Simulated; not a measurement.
# FeF3Na, PBEsol: a self-consistent calculation at fixed positions

Program: an electronic-structure code (development build), plane waves with its own PAW datasets. The cell is a known structure type with other elements put in, at an estimated volume. It was generated, and needn't be a real material.

## Input

Lengths are in Å, energies in eV and positions fractional. Keys for the starting density, mixing and convergence are left out.

```yaml
crystal:
  lattice:
    - [4.27487124, 0.0, 0.0]
    - [0.0, 4.27487124, 0.0]
    - [0.0, 0.0, 4.27487124]
  symmetry: { detect: false, time_reversal: true }
  atoms:
    - { symbol: Fe, position: [0.0, 0.0, 0.0], spin: 4.0 }
    - { symbol: F, position: [0.5, 0.0, 0.0] }
    - { symbol: F, position: [0.0, 0.5, 0.0] }
    - { symbol: F, position: [0.0, 0.0, 0.5] }
    - { symbol: Na, position: [0.5, 0.5, 0.5] }
kpoints:
  mp_grid: { grid: [4, 4, 4], shift: [0.5, 0.5, 0.5] }
magnetization:
  spin_polarized: true
scf:
  occupations: { method: gaussian, width: 0.0917 }
hamiltonian:
  pseudopotentials: { kind: paw }
  xc: pbesol
basis:
  ecutwfc: 420
```

## Result

- Free energy: -8327.8376 eV per cell, -1665.5675 eV per atom (its zero depends on the PAW datasets)
- Energy extrapolated to zero smearing: -8327.8261 eV per cell
- Valence electrons: 46
- k-points at the start of the run: 32
- Spin: collinear
- Total spin moment of the cell: about 4.0 μB

Electrons near each atom are the smooth valence density's integral over a sphere (radii in Å: Fe 1.40, F 0.96, Na 1.40). The spheres may overlap, only waves up to 11 Å⁻¹ are summed, and the values aren't ionic charges. The spin moments are the program's own, from other spheres that don't overlap.

| Atom | Electrons | Spin moment, μB |
|---|---|---|
| Fe 1 | 15.13 | 3.46 |
| F 2 | 6.66 | 0.08 |
| F 3 | 6.66 | 0.08 |
| F 4 | 6.66 | 0.08 |
| Na 5 | 8.07 | 0.00 |

Long-wave Fourier components of the smooth valence density, as the integral over the cell of the density times exp(-iG·r), in electrons:

| h k l | d, Å | Re | Im |
|---|---|---|---|
| 0 0 1 | 4.275 | 12.0 | 0.00 |
| 0 1 0 | 4.275 | 12.0 | 0.00 |
| 1 0 0 | 4.275 | 12.0 | 0.00 |
| 0 1 1 | 3.023 | 12.4 | 0.00 |
| 0 1 -1 | 3.023 | 12.4 | 0.00 |
| 1 0 1 | 3.023 | 12.4 | 0.00 |
| 1 0 -1 | 3.023 | 12.4 | 0.00 |
| 1 1 0 | 3.023 | 12.4 | 0.00 |
| 1 -1 0 | 3.023 | 12.4 | 0.00 |
| 1 1 1 | 2.468 | -10.5 | 0.00 |
| 1 1 -1 | 2.468 | -10.5 | 0.00 |
| 1 -1 1 | 2.468 | -10.5 | 0.00 |
| 1 -1 -1 | 2.468 | -10.5 | 0.00 |
| 0 0 2 | 2.137 | 27.3 | 0.00 |

This state isn't known to be the ground state.
